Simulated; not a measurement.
# SiCu2Se4Cd, PBE: a self-consistent calculation at fixed positions

Program: an electronic-structure code (development build), plane waves with its own PAW datasets. The cell is a known structure type with other elements put in, at an estimated volume. It was generated, and needn't be a real material.

## Input

Lengths are in Å, energies in eV and positions fractional. Keys for the starting density, mixing and convergence are left out.

```yaml
crystal:
  lattice:
    - [0.0, 5.655393, 0.0]
    - [5.655393, 0.0, 0.0]
    - [2.827697, 2.827697, -5.43742]
  atoms:
    - { symbol: Si, position: [0.5, 0.5, 0.0] }
    - { symbol: Cu, position: [0.25, 0.75, 0.5] }
    - { symbol: Cu, position: [0.75, 0.25, 0.5] }
    - { symbol: Se, position: [0.4042, 0.4042, 0.7326] }
    - { symbol: Se, position: [0.5958, 0.1368, 0.2674] }
    - { symbol: Se, position: [0.8632, 0.8632, 0.7326] }
    - { symbol: Se, position: [0.1368, 0.5958, 0.2674] }
    - { symbol: Cd, position: [0.0, 0.0, 0.0] }
kpoints:
  mp_grid: { grid: [4, 4, 4], shift: [0.0, 0.0, 0.0] }
magnetization:
  spin_polarized: false
scf:
  occupations: { method: gaussian, width: 0.0892 }
  lower_state_search: "off"
hamiltonian:
  pseudopotentials: { kind: paw }
  xc: pbe
basis:
  ecutwfc: 420
```

## Result

- Free energy: -44019.8047 eV per cell, -5502.4756 eV per atom (its zero depends on the PAW datasets)
- Energy extrapolated to zero smearing: -44019.8047 eV per cell
- Valence electrons: 126
- k-points at the start of the run: 13
- Spin: not polarised

Electrons near each atom are the smooth valence density's integral over a sphere (radii in Å: Si 1.40, Cu 1.40, Se 1.40, Cd 1.40). The spheres may overlap, only waves up to 11 Å⁻¹ are summed, and the values aren't ionic charges.

| Atom | Electrons |
|---|---|
| Si 1 | 3.47 |
| Cu 2 | 18.73 |
| Cu 3 | 18.73 |
| Se 4 | 15.22 |
| Se 5 | 15.22 |
| Se 6 | 15.22 |
| Se 7 | 15.22 |
| Cd 8 | 18.78 |

Long-wave Fourier components of the smooth valence density, as the integral over the cell of the density times exp(-iG·r), in electrons:

| h k l | d, Å | Re | Im |
|---|---|---|---|
| 0 0 1 | 5.437 | -20.8 | 0.00 |
| 0 1 0 | 5.018 | 9.88 | 0.00 |
| 0 1 1 | 5.018 | 9.88 | 0.00 |
| 1 0 0 | 5.018 | 9.88 | 0.00 |
| 1 0 1 | 5.018 | 9.88 | 0.00 |
| 1 -1 0 | 3.999 | -14.1 | 0.00 |
| 1 1 1 | 3.999 | -14.1 | 0.00 |
| 1 1 2 | 3.221 | 45.2 | -44.5 |
| 1 -1 1 | 3.221 | 45.2 | 44.5 |
| 1 -1 -1 | 3.221 | 45.2 | -44.5 |
| 1 1 0 | 3.221 | 45.2 | 44.5 |
| 0 1 2 | 3.052 | 17.2 | 0.00 |
| 0 1 -1 | 3.052 | 17.2 | 0.00 |
| 1 0 2 | 3.052 | 17.2 | 0.00 |

This state isn't known to be the ground state.
